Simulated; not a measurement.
# Sb4Br4Se4, PBE: a self-consistent calculation at fixed positions

Program: an electronic-structure code (development build), plane waves with its own PAW datasets. The cell is a known structure type with other elements put in, then strained and with its atoms displaced. It was generated, and needn't be a real material.

## Input

Lengths are in Å, energies in eV and positions fractional. Keys for the starting density, mixing and convergence are left out.

```yaml
crystal:
  lattice:
    - [8.670102, 0.165904, 0.002674]
    - [0.196634, 9.838358, -0.361712]
    - [0.001285, -0.14668, 4.120412]
  atoms:
    - { symbol: Sb, position: [0.160523, 0.151749, 0.253798] }
    - { symbol: Sb, position: [0.878084, 0.875564, 0.744139] }
    - { symbol: Sb, position: [0.627765, 0.379468, 0.232854] }
    - { symbol: Sb, position: [0.383712, 0.678356, 0.786814] }
    - { symbol: Br, position: [0.524414, 0.815416, 0.282857] }
    - { symbol: Br, position: [0.505517, 0.168323, 0.768527] }
    - { symbol: Br, position: [0.030964, 0.673426, 0.249217] }
    - { symbol: Br, position: [0.989055, 0.311598, 0.775617] }
    - { symbol: Se, position: [0.850018, 0.046656, 0.234377] }
    - { symbol: Se, position: [0.169187, 0.9745, 0.76868] }
    - { symbol: Se, position: [0.339886, 0.449164, 0.287134] }
    - { symbol: Se, position: [0.67035, 0.574705, 0.78329] }
kpoints:
  mp_grid: { grid: [2, 2, 5], shift: [0.0, 0.5, 0.0] }
magnetization:
  spin_polarized: false
scf:
  occupations: { method: gaussian, width: 0.02 }
  lower_state_search: "off"
hamiltonian:
  pseudopotentials: { kind: paw }
  xc: pbe
basis:
  ecutwfc: 420
```

## Result

- Free energy: -58950.7350 eV per cell, -4912.5612 eV per atom (its zero depends on the PAW datasets)
- Energy extrapolated to zero smearing: -58950.7350 eV per cell
- Valence electrons: 152
- k-points at the start of the run: 10
- Spin: not polarised

Electrons near each atom are the smooth valence density's integral over a sphere (radii in Å: Sb 1.40, Br 1.40, Se 1.40). The spheres may overlap, only waves up to 11 Å⁻¹ are summed, and the values aren't ionic charges.

| Atom | Electrons |
|---|---|
| Sb 1 | 12.84 |
| Sb 2 | 12.90 |
| Sb 3 | 12.87 |
| Sb 4 | 12.83 |
| Br 5 | 6.07 |
| Br 6 | 6.00 |
| Br 7 | 6.00 |
| Br 8 | 6.01 |
| Se 9 | 14.99 |
| Se 10 | 15.02 |
| Se 11 | 14.90 |
| Se 12 | 14.92 |

Long-wave Fourier components of the smooth valence density, as its integral over the cell times exp(-iG·r), in electrons:

| h k l | d, Å | Re | Im |
|---|---|---|---|
| 0 1 0 | 9.814 | 3.61 | 1.57 |
| 1 0 0 | 8.665 | -1.64 | -1.49 |
| 1 1 0 | 6.625 | 35.7 | -7.13 |
| 1 -1 0 | 6.373 | 44.5 | 0.88 |
| 0 2 0 | 4.907 | 20.3 | -4.24 |
| 1 2 0 | 4.343 | -0.89 | 3.75 |
| 2 0 0 | 4.332 | -9.22 | 0.40 |
| 1 -2 0 | 4.200 | 11.5 | 3.73 |
| 0 0 1 | 4.112 | 5.76 | -0.17 |
| 2 1 0 | 4.022 | -17.2 | 8.14 |
| 2 -1 0 | 3.907 | 14.1 | 0.92 |
| 0 1 -1 | 3.894 | 32.8 | -4.77 |
| 1 0 1 | 3.719 | -2.55 | 4.29 |
| 1 0 -1 | 3.711 | 2.14 | 2.57 |

This state isn't known to be the ground state.
